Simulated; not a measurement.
# C6Sc2Al6, r2SCAN: a self-consistent calculation at fixed positions

Program: an electronic-structure code (development build), plane waves with its own PAW datasets. The cell matches entry 1541065 of the Crystallography Open Database, at 1.007 times its volume per atom.

## Input

Lengths are in Å, energies in eV and positions fractional. Keys for the starting density, mixing and convergence are left out.

```yaml
crystal:
  lattice:
    - [3.363067, 0.0, 0.0]
    - [-1.681533, 2.912506, 0.0]
    - [0.0, 0.0, 16.816337]
  atoms:
    - { symbol: C, position: [0.3333, 0.6667, 0.25] }
    - { symbol: C, position: [0.6666, 0.3333, 0.75] }
    - { symbol: C, position: [0.3333, 0.6667, 0.5876] }
    - { symbol: C, position: [0.6666, 0.3333, 0.0876] }
    - { symbol: C, position: [0.3333, 0.6667, 0.9124] }
    - { symbol: C, position: [0.6667, 0.3334, 0.4124] }
    - { symbol: Sc, position: [0.0, 0.0, 0.0] }
    - { symbol: Sc, position: [0.0, 0.0, 0.5] }
    - { symbol: Al, position: [0.3333, 0.6667, 0.1293] }
    - { symbol: Al, position: [0.6666, 0.3333, 0.6293] }
    - { symbol: Al, position: [0.3333, 0.6667, 0.3707] }
    - { symbol: Al, position: [0.6667, 0.3334, 0.8707] }
    - { symbol: Al, position: [0.3333, 0.6667, 0.75] }
    - { symbol: Al, position: [0.6666, 0.3333, 0.25] }
kpoints:
  mp_grid: { grid: [6, 6, 1], shift: [0.0, 0.0, 0.0] }
magnetization:
  spin_polarized: false
scf:
  occupations: { method: fermi_dirac }
  lower_state_search: "off"
hamiltonian:
  pseudopotentials: { kind: paw }
  xc: r2scan
basis:
  ecutwfc: 500
```

## Result

- Free energy: -9040.5182 eV per cell, -645.7513 eV per atom (its zero depends on the PAW datasets)
- Energy extrapolated to zero smearing: -9040.5116 eV per cell
- Valence electrons: 64
- k-points at the start of the run: 20
- Spin: not polarised

Electrons near each atom are the smooth valence density's integral over a sphere (radii in Å: C 1.06, Sc 1.40, Al 1.40). The spheres may overlap, only waves up to 11 Å⁻¹ are summed, and the values aren't ionic charges.

| Atom | Electrons |
|---|---|
| C 1 | 4.19 |
| C 2 | 4.19 |
| C 3 | 3.90 |
| C 4 | 3.90 |
| C 5 | 3.90 |
| C 6 | 3.90 |
| Sc 7 | 9.70 |
| Sc 8 | 9.70 |
| Al 9 | 2.84 |
| Al 10 | 2.84 |
| Al 11 | 2.84 |
| Al 12 | 2.84 |
| Al 13 | 2.96 |
| Al 14 | 2.96 |

Long-wave Fourier components of the smooth valence density, as its integral over the cell times exp(-iG·r), in electrons:

| h k l | d, Å | Re | Im |
|---|---|---|---|
| 0 0 2 | 8.408 | 14.0 | 0.00 |
| 0 0 4 | 4.204 | 12.4 | 0.00 |
| 0 1 0 | 2.913 | 3.54 | 0.00 |
| 1 0 0 | 2.913 | 3.54 | 0.00 |
| 1 -1 0 | 2.913 | 3.53 | 0.00 |
| 0 1 1 | 2.870 | 0.26 | 0.00 |
| 0 1 -1 | 2.870 | -0.26 | 0.00 |
| 1 0 1 | 2.870 | -0.26 | 0.00 |
| 1 0 -1 | 2.870 | 0.26 | 0.00 |
| 1 -1 1 | 2.870 | 0.26 | 0.00 |
| 1 -1 -1 | 2.870 | -0.26 | 0.00 |
| 0 0 6 | 2.803 | -2.81 | 0.00 |
| 0 1 2 | 2.752 | 12.3 | 0.00 |
| 0 1 -2 | 2.752 | 12.3 | 0.00 |

This state isn't known to be the ground state.
